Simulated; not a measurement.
# RbF3V, HSE06: a self-consistent calculation at fixed positions

Program: an electronic-structure code (development build), plane waves with its own PAW datasets. The cell is strained, with displaced atoms. It was generated, and needn't be a real material.

## Input

Lengths are in Å, energies in eV and positions fractional. Keys for the starting density, mixing and convergence are left out.

```yaml
crystal:
  lattice:
    - [4.117442, -0.037708, 0.003399]
    - [-0.037708, 4.06396, -0.039365]
    - [0.003399, -0.039365, 4.057424]
  atoms:
    - { symbol: Rb, position: [0.973546, 0.995862, 0.024989], spin: 0.0 }
    - { symbol: F, position: [0.455473, 0.486153, 0.98907], spin: 0.0 }
    - { symbol: F, position: [0.959652, 0.513739, 0.529171], spin: 0.0 }
    - { symbol: F, position: [0.496401, 0.970711, 0.530273], spin: 0.0 }
    - { symbol: V, position: [0.505091, 0.480051, 0.511776], spin: 2.0 }
kpoints:
  mp_grid: { grid: [5, 5, 5], shift: [0, 0, 0] }
magnetization:
  spin_polarized: true
scf:
  occupations: { method: fermi_dirac }
hamiltonian:
  pseudopotentials: { kind: paw }
  xc: hse06
basis:
  ecutwfc: 420
```

## Result

- Free energy: -8611.5574 eV per cell, -1722.3115 eV per atom (its zero depends on the PAW datasets)
- Energy extrapolated to zero smearing: -8611.5574 eV per cell
- Valence electrons: 43
- k-points at the start of the run: 63
- Spin: collinear
- Total spin moment of the cell: about 3.0 μB

Electrons near each atom are the smooth valence density's integral over a sphere (radii in Å: Rb 1.40, F 0.96, V 1.40). The spheres may overlap, only waves up to 11 Å⁻¹ are summed, and the values aren't ionic charges. The spin moments are the program's own, from other spheres that don't overlap.

| Atom | Electrons | Spin moment, μB |
|---|---|---|
| Rb 1 | 7.51 | 0.00 |
| F 2 | 6.80 | 0.03 |
| F 3 | 6.82 | 0.03 |
| F 4 | 6.80 | 0.03 |
| V 5 | 12.67 | 2.07 |

Long-wave Fourier components of the smooth valence density, as its integral over the cell times exp(-iG·r), in electrons:

| h k l | d, Å | Re | Im |
|---|---|---|---|
| 1 0 0 | 4.117 | -10.5 | 0.98 |
| 0 1 0 | 4.063 | -10.4 | 0.05 |
| 0 0 1 | 4.057 | -10.3 | 2.59 |
| 1 -1 0 | 2.919 | 6.95 | -0.64 |
| 0 1 -1 | 2.899 | 6.89 | 0.79 |
| 1 0 1 | 2.892 | 6.96 | -4.00 |
| 1 0 -1 | 2.888 | 7.03 | -0.70 |
| 1 1 0 | 2.865 | 6.39 | 1.43 |
| 0 1 1 | 2.843 | 6.43 | -2.33 |
| 1 -1 1 | 2.386 | 9.79 | 1.93 |
| 1 1 -1 | 2.355 | 9.01 | 4.63 |
| 1 -1 -1 | 2.353 | 9.17 | 4.49 |
| 1 1 1 | 2.327 | 9.38 | 1.95 |
| 2 0 0 | 2.058 | 19.2 | 4.69 |

This state isn't known to be the ground state. A hybrid can settle in a wrong state on a partly filled d or f shell, so these values are doubtful.
